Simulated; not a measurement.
# Nb4TeS8, PBE: a self-consistent calculation at fixed positions

Program: an electronic-structure code (development build), plane waves with its own PAW datasets. The cell is a known structure type with other elements put in, then strained and with its atoms displaced. It was generated, and needn't be a real material.

## Input

Lengths are in Å, energies in eV and positions fractional. Keys for the starting density, mixing and convergence are left out.

```yaml
crystal:
  lattice:
    - [-0.179977, 5.179959, 5.076378]
    - [5.016679, -0.084139, 4.980541]
    - [4.935865, 5.003308, -0.003326]
  atoms:
    - { symbol: Nb, position: [0.63366, 0.563427, 0.614094] }
    - { symbol: Nb, position: [0.171281, 0.56935, 0.621103] }
    - { symbol: Nb, position: [0.618766, 0.609082, 0.188553] }
    - { symbol: Nb, position: [0.612016, 0.161073, 0.601928] }
    - { symbol: Te, position: [0.984099, 0.985133, 0.002645] }
    - { symbol: S, position: [0.387287, 0.390846, 0.345464] }
    - { symbol: S, position: [0.882981, 0.365608, 0.355432] }
    - { symbol: S, position: [0.378033, 0.37297, 0.879273] }
    - { symbol: S, position: [0.341439, 0.886855, 0.378303] }
    - { symbol: S, position: [0.876014, 0.83453, 0.851504] }
    - { symbol: S, position: [0.436013, 0.861335, 0.827104] }
    - { symbol: S, position: [0.875946, 0.845129, 0.417829] }
    - { symbol: S, position: [0.85508, 0.427474, 0.87685] }
kpoints:
  mp_grid: { grid: [3, 3, 3], shift: [0.5, 0.5, 0.0] }
magnetization:
  spin_polarized: false
scf:
  occupations: { method: fermi_dirac }
  lower_state_search: "off"
hamiltonian:
  pseudopotentials: { kind: paw }
  xc: pbe
basis:
  ecutwfc: 420
```

## Result

- Free energy: -32414.0896 eV per cell, -2493.3915 eV per atom (its zero depends on the PAW datasets)
- Energy extrapolated to zero smearing: -32413.9701 eV per cell
- Valence electrons: 116
- k-points at the start of the run: 14
- Spin: not polarised

Electrons near each atom are the smooth valence density's integral over a sphere (radii in Å: Nb 1.40, Te 1.40, S 1.32). The spheres may overlap, only waves up to 11 Å⁻¹ are summed, and the values aren't ionic charges.

| Atom | Electrons |
|---|---|
| Nb 1 | 11.54 |
| Nb 2 | 11.56 |
| Nb 3 | 11.69 |
| Nb 4 | 11.51 |
| Te 5 | 14.14 |
| S 6 | 5.61 |
| S 7 | 5.68 |
| S 8 | 5.58 |
| S 9 | 5.34 |
| S 10 | 5.54 |
| S 11 | 5.39 |
| S 12 | 5.47 |
| S 13 | 5.53 |

Long-wave Fourier components of the smooth valence density, as its integral over the cell times exp(-iG·r), in electrons:

| h k l | d, Å | Re | Im |
|---|---|---|---|
| 1 0 0 | 6.034 | -5.69 | 15.5 |
| 0 1 0 | 5.884 | -11.5 | 10.2 |
| 0 0 1 | 5.764 | -8.20 | 11.8 |
| 1 1 1 | 5.757 | -9.26 | -11.9 |
| 1 0 1 | 5.128 | 17.5 | 0.25 |
| 0 1 1 | 5.061 | 17.6 | 1.81 |
| 1 1 0 | 5.029 | 15.4 | 2.91 |
| 1 -1 0 | 3.697 | 12.7 | -3.77 |
| 2 1 1 | 3.622 | 11.0 | 0.94 |
| 1 0 -1 | 3.601 | 12.3 | 0.48 |
| 0 1 -1 | 3.560 | 11.6 | 3.37 |
| 1 2 1 | 3.534 | 13.1 | 2.13 |
| 1 1 2 | 3.514 | 13.3 | 5.33 |
| 2 0 1 | 3.148 | 19.2 | 12.0 |

This state isn't known to be the ground state.
